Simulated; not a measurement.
# GdS, a composed functional: a self-consistent calculation at fixed positions

Program: an electronic-structure code (development build), plane waves with its own PAW datasets. The cell is a known structure type with other elements put in, then strained and with its atoms displaced. It was generated, and needn't be a real material.

## Input

Lengths are in Å, energies in eV and positions fractional. Keys for the starting density, mixing and convergence are left out.

```yaml
crystal:
  lattice:
    - [0.012219, 2.906962, 2.97874]
    - [2.790085, 0.066941, 2.924018]
    - [2.802025, 2.864181, 0.055001]
  atoms:
    - { symbol: Gd, position: [0.060685, 0.043702, 0.93232], spin: 7.0 }
    - { symbol: S, position: [0.479677, 0.522619, 0.472445] }
kpoints:
  mp_grid: { grid: [5, 6, 6], shift: [0, 0, 0] }
magnetization:
  spin_polarized: true
scf:
  occupations: { method: fermi_dirac, width: 0.0424 }
hamiltonian:
  pseudopotentials: { kind: paw }
  xc: { exchange: pbe, correlation: pbe, exx: { coeff: 0.361 } }
basis:
  ecutwfc: 420
```

## Result

- Free energy: -10240.8261 eV per cell, -5120.4131 eV per atom (its zero depends on the PAW datasets)
- Energy extrapolated to zero smearing: -10240.8259 eV per cell
- Valence electrons: 24
- k-points at the start of the run: 92
- Spin: collinear
- Total spin moment of the cell: about 7.2 μB

Electrons near each atom are the smooth valence density's integral over a sphere (radii in Å: Gd 1.40, S 1.32). The spheres may overlap, only waves up to 11 Å⁻¹ are summed, and the values aren't ionic charges. The spin moments are the program's own, from other spheres that don't overlap.

| Atom | Electrons | Spin moment, μB |
|---|---|---|
| Gd 1 | 15.68 | 7.03 |
| S 2 | 5.50 | -0.04 |

Long-wave Fourier components of the smooth valence density, as its integral over the cell times exp(-iG·r), in electrons:

| h k l | d, Å | Re | Im |
|---|---|---|---|
| 1 1 1 | 3.345 | 7.88 | -3.11 |
| 1 0 0 | 3.326 | 7.33 | -4.63 |
| 0 0 1 | 3.264 | 7.09 | 4.07 |
| 0 1 0 | 3.245 | 7.63 | -2.57 |
| 1 1 0 | 2.922 | 10.5 | -6.22 |
| 1 0 1 | 2.850 | 12.2 | 1.14 |
| 0 1 1 | 2.790 | 11.9 | 1.53 |
| 2 1 1 | 2.080 | 6.58 | -3.66 |
| 1 0 -1 | 2.018 | 5.39 | -4.76 |
| 1 2 1 | 2.018 | 6.57 | -3.15 |
| 0 1 -1 | 2.003 | 5.74 | -4.43 |
| 1 1 2 | 2.002 | 7.13 | 1.52 |
| 1 -1 0 | 1.985 | 7.12 | -0.46 |
| 2 2 1 | 1.770 | 3.06 | -4.12 |

A later search on this cell and these settings reached a lower state, so the state above isn't the ground state.
